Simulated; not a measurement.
# I2Ba2H2, a composed functional: a self-consistent calculation at fixed positions

Program: an electronic-structure code (development build), plane waves with its own PAW datasets. The cell is strained, with displaced atoms. It was generated, and needn't be a real material.

## Input

Lengths are in Å, energies in eV and positions fractional. Keys for the starting density, mixing and convergence are left out.

```yaml
crystal:
  lattice:
    - [4.782369, -0.038935, -0.012435]
    - [-0.038935, 4.815162, -0.006925]
    - [-0.020441, -0.011384, 7.80642]
  atoms:
    - { symbol: I, position: [0.200676, 0.236233, 0.661915] }
    - { symbol: I, position: [0.713472, 0.797607, 0.342136] }
    - { symbol: Ba, position: [0.22247, 0.281784, 0.194453] }
    - { symbol: Ba, position: [0.679264, 0.760811, 0.82817] }
    - { symbol: H, position: [0.789588, 0.286636, 0.949621] }
    - { symbol: H, position: [0.213713, 0.725382, 0.970007] }
kpoints:
  mp_grid: { grid: [2, 2, 1], shift: [0, 0, 0] }
magnetization:
  spin_polarized: false
scf:
  occupations: { method: fermi_dirac }
hamiltonian:
  pseudopotentials: { kind: paw }
  xc:
    exchange: pbe
    correlation: pbe
    exx: { coeff: 0.491, omega: 0.185 }
basis:
  ecutwfc: 420
```

## Result

The hybrid ran on the mesh above. Its free energy and density were then corrected to a 4×4×3 mesh, by adding the change that a PBE run showed between the two meshes.

- Free energy: -27002.4392 eV per cell, -4500.4065 eV per atom (its zero depends on the PAW datasets)
- Valence electrons: 56
- k-points at the start of the run: 4
- Spin: not polarised

Electrons near each atom are the smooth valence density's integral over a sphere (radii in Å: I 1.40, Ba 1.40, H 0.66). The spheres may overlap, only waves up to 11 Å⁻¹ are summed, and the values aren't ionic charges.

| Atom | Electrons |
|---|---|
| I 1 | 15.17 |
| I 2 | 15.17 |
| Ba 3 | 7.28 |
| Ba 4 | 7.32 |
| H 5 | 0.62 |
| H 6 | 0.63 |

Long-wave Fourier components of the smooth valence density, as its integral over the cell times exp(-iG·r), in electrons:

| h k l | d, Å | Re | Im |
|---|---|---|---|
| 0 0 1 | 7.806 | -8.08 | 0.36 |
| 0 1 0 | 4.815 | 4.02 | -0.43 |
| 1 0 0 | 4.782 | -0.04 | -0.22 |
| 0 1 -1 | 4.103 | -14.7 | 1.82 |
| 0 1 1 | 4.093 | 8.30 | -0.16 |
| 1 0 -1 | 4.087 | -12.1 | -2.86 |
| 1 0 1 | 4.068 | 10.6 | 3.04 |
| 0 0 2 | 3.903 | -15.3 | 2.12 |
| 1 -1 0 | 3.421 | 26.5 | 11.7 |
| 1 1 0 | 3.366 | -27.6 | -4.99 |
| 1 -1 -1 | 3.135 | -11.5 | -3.17 |
| 1 -1 1 | 3.131 | -7.23 | -2.54 |
| 1 1 -1 | 3.097 | 4.14 | -0.25 |
| 1 1 1 | 3.084 | 14.7 | 2.39 |

This state isn't known to be the ground state.
